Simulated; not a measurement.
# CaPt2Sb2, PBE: a self-consistent calculation at fixed positions

Program: an electronic-structure code (development build), plane waves with its own PAW datasets. The cell is a known structure type with other elements put in, then strained and with its atoms displaced. It was generated, and needn't be a real material.

## Input

Lengths are in Å, energies in eV and positions fractional. Keys for the starting density, mixing and convergence are left out.

```yaml
crystal:
  lattice:
    - [4.599715, 0.024288, -0.073211]
    - [-2.278823, 3.994155, 0.027853]
    - [-0.119085, -0.01644, 7.712799]
  atoms:
    - { symbol: Ca, position: [0.025525, 0.991468, 0.995089] }
    - { symbol: Pt, position: [0.335072, 0.673199, 0.626332] }
    - { symbol: Pt, position: [0.693193, 0.353353, 0.371577] }
    - { symbol: Sb, position: [0.364588, 0.664747, 0.230302] }
    - { symbol: Sb, position: [0.68514, 0.332076, 0.741668] }
kpoints:
  mp_grid: { grid: [5, 5, 3], shift: [0.0, 0.5, 0.0] }
magnetization:
  spin_polarized: false
scf:
  occupations: { method: fermi_dirac }
  lower_state_search: "off"
hamiltonian:
  pseudopotentials: { kind: paw }
  xc: pbe
basis:
  ecutwfc: 420
```

## Result

- Free energy: -39833.4322 eV per cell, -7966.6864 eV per atom (its zero depends on the PAW datasets)
- Energy extrapolated to zero smearing: -39833.3762 eV per cell
- Valence electrons: 76
- k-points at the start of the run: 38
- Spin: not polarised

Electrons near each atom are the smooth valence density's integral over a sphere (radii in Å: Ca 1.40, Pt 1.40, Sb 1.40). The spheres may overlap, only waves up to 11 Å⁻¹ are summed, and the values aren't ionic charges.

| Atom | Electrons |
|---|---|
| Ca 1 | 8.37 |
| Pt 2 | 16.73 |
| Pt 3 | 16.71 |
| Sb 4 | 13.03 |
| Sb 5 | 13.06 |

Long-wave Fourier components of the smooth valence density, as its integral over the cell times exp(-iG·r), in electrons:

| h k l | d, Å | Re | Im |
|---|---|---|---|
| 0 0 1 | 7.710 | -13.4 | 0.20 |
| 0 1 0 | 4.006 | -18.4 | 1.48 |
| 1 0 0 | 4.006 | -16.2 | 1.71 |
| 1 -1 0 | 3.970 | -17.4 | 0.27 |
| 0 0 2 | 3.855 | -14.9 | -3.28 |
| 1 0 -1 | 3.598 | 13.6 | -4.39 |
| 1 -1 -1 | 3.566 | 12.9 | 2.78 |
| 0 1 -1 | 3.561 | 12.9 | -0.64 |
| 0 1 1 | 3.549 | 17.2 | 2.63 |
| 1 0 1 | 3.513 | 12.3 | -1.56 |
| 1 -1 1 | 3.494 | 17.2 | -2.48 |
| 1 0 -2 | 2.819 | 33.2 | -6.29 |
| 1 -1 -2 | 2.801 | -5.48 | -3.39 |
| 0 1 -2 | 2.783 | -4.14 | 0.36 |

This state isn't known to be the ground state.
